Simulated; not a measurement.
# K2TiF6, PBE: a self-consistent calculation at fixed positions

Program: an electronic-structure code (development build), plane waves with its own PAW datasets. The cell matches entry 2010891 of the Crystallography Open Database, at 1.041 times its volume per atom.

## Input

Lengths are in Å, energies in eV and positions fractional. Keys for the starting density, mixing and convergence are left out.

```yaml
crystal:
  lattice:
    - [2.906565, 5.034316, 0.0]
    - [-2.906565, 5.034316, 0.0]
    - [0.0, 0.0, 4.726703]
  atoms:
    - { symbol: K, position: [0.33333, 0.33334, 0.69254] }
    - { symbol: K, position: [0.66667, 0.66666, 0.30746] }
    - { symbol: Ti, position: [0.0, 0.0, 0.0] }
    - { symbol: F, position: [0.15549, 0.1555, 0.22237] }
    - { symbol: F, position: [0.68901, 0.15549, 0.22237] }
    - { symbol: F, position: [0.1555, 0.68901, 0.22237] }
    - { symbol: F, position: [0.31099, 0.8445, 0.77763] }
    - { symbol: F, position: [0.8445, 0.84451, 0.77763] }
    - { symbol: F, position: [0.84451, 0.31099, 0.77763] }
kpoints:
  mp_grid: { grid: [4, 4, 4], shift: [0.0, 0.0, 0.0] }
magnetization:
  spin_polarized: false
scf:
  occupations: { method: fermi_dirac }
  lower_state_search: "off"
hamiltonian:
  pseudopotentials: { kind: paw }
  xc: pbe
basis:
  ecutwfc: 420
```

## Result

- Free energy: -10438.1365 eV per cell, -1159.7929 eV per atom (its zero depends on the PAW datasets)
- Energy extrapolated to zero smearing: -10438.1365 eV per cell
- Valence electrons: 72
- k-points at the start of the run: 13
- Spin: not polarised

Electrons near each atom are the smooth valence density's integral over a sphere (radii in Å: K 1.40, Ti 1.40, F 0.96). The spheres may overlap, only waves up to 11 Å⁻¹ are summed, and the values aren't ionic charges.

| Atom | Electrons |
|---|---|
| K 1 | 7.80 |
| K 2 | 7.80 |
| Ti 3 | 12.30 |
| F 4 | 6.71 |
| F 5 | 6.71 |
| F 6 | 6.71 |
| F 7 | 6.71 |
| F 8 | 6.71 |
| F 9 | 6.71 |

Long-wave Fourier components of the smooth valence density, as its integral over the cell times exp(-iG·r), in electrons:

| h k l | d, Å | Re | Im |
|---|---|---|---|
| 1 1 0 | 5.034 | 12.2 | 0.00 |
| 0 1 0 | 5.034 | 12.2 | 0.00 |
| 1 0 0 | 5.034 | 12.2 | 0.00 |
| 0 0 1 | 4.727 | 11.0 | 0.00 |
| 0 1 1 | 3.446 | 12.0 | 0.00 |
| 0 1 -1 | 3.446 | 10.5 | 0.00 |
| 1 0 1 | 3.446 | 12.0 | 0.00 |
| 1 0 -1 | 3.446 | 10.5 | 0.00 |
| 1 1 1 | 3.446 | 10.5 | 0.00 |
| 1 1 -1 | 3.446 | 12.0 | 0.00 |
| 1 2 0 | 2.907 | 6.39 | 0.00 |
| 2 1 0 | 2.907 | 6.39 | 0.00 |
| 1 -1 0 | 2.907 | 6.39 | 0.00 |
| 2 2 0 | 2.517 | -12.6 | 0.00 |

This state isn't known to be the ground state.
